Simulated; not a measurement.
# SO2, a composed functional: a self-consistent calculation at fixed positions

Program: an electronic-structure code (development build), plane waves with its own PAW datasets. The cell is a known structure type with other elements put in, then strained and with its atoms displaced. It was generated, and needn't be a real material.

## Input

Lengths are in Å, energies in eV and positions fractional. Keys for the starting density, mixing and convergence are left out.

```yaml
crystal:
  lattice:
    - [0.012599, 2.538928, 2.572576]
    - [2.568716, 0.013119, 2.572056]
    - [2.576521, 2.546215, 0.005313]
  atoms:
    - { symbol: S, position: [0.055678, 0.954354, 0.993492] }
    - { symbol: O, position: [0.246916, 0.25731, 0.255454] }
    - { symbol: O, position: [0.707923, 0.770459, 0.756152] }
kpoints:
  mp_grid: { grid: [6, 6, 6], shift: [0.0, 0.0, 0.5] }
magnetization:
  spin_polarized: false
scf:
  occupations: { method: fermi_dirac }
  lower_state_search: "off"
hamiltonian:
  pseudopotentials: { kind: paw }
  xc: { exchange: pbe, correlation: vwn5 }
basis:
  ecutwfc: 420
```

## Result

- Free energy: -2062.6976 eV per cell, -687.5659 eV per atom (its zero depends on the PAW datasets)
- Energy extrapolated to zero smearing: -2062.6934 eV per cell
- Valence electrons: 18
- k-points at the start of the run: 108
- Spin: not polarised

Electrons near each atom are the smooth valence density's integral over a sphere (radii in Å: S 1.32, O 0.95). The spheres may overlap, only waves up to 11 Å⁻¹ are summed, and the values aren't ionic charges.

| Atom | Electrons |
|---|---|
| S 1 | 4.93 |
| O 2 | 5.47 |
| O 3 | 5.51 |

Long-wave Fourier components of the smooth valence density, as its integral over the cell times exp(-iG·r), in electrons:

| h k l | d, Å | Re | Im |
|---|---|---|---|
| 1 1 1 | 2.965 | 2.98 | -0.04 |
| 0 0 1 | 2.957 | 2.31 | 0.08 |
| 1 0 0 | 2.945 | 1.09 | -0.79 |
| 0 1 0 | 2.944 | 2.54 | 0.52 |
| 1 1 0 | 2.570 | -6.11 | -0.53 |
| 0 1 1 | 2.566 | -6.17 | 1.50 |
| 1 0 1 | 2.536 | -6.09 | -1.30 |
| 1 2 1 | 1.817 | 5.63 | -0.23 |
| 1 0 -1 | 1.814 | 5.52 | 0.73 |
| 1 1 2 | 1.811 | 5.60 | -0.09 |
| 2 1 1 | 1.807 | 5.42 | 0.64 |
| 0 1 -1 | 1.803 | 5.56 | -0.14 |
| 1 -1 0 | 1.797 | 5.28 | 0.86 |
| 1 2 2 | 1.550 | -0.05 | 0.04 |

This state isn't known to be the ground state.
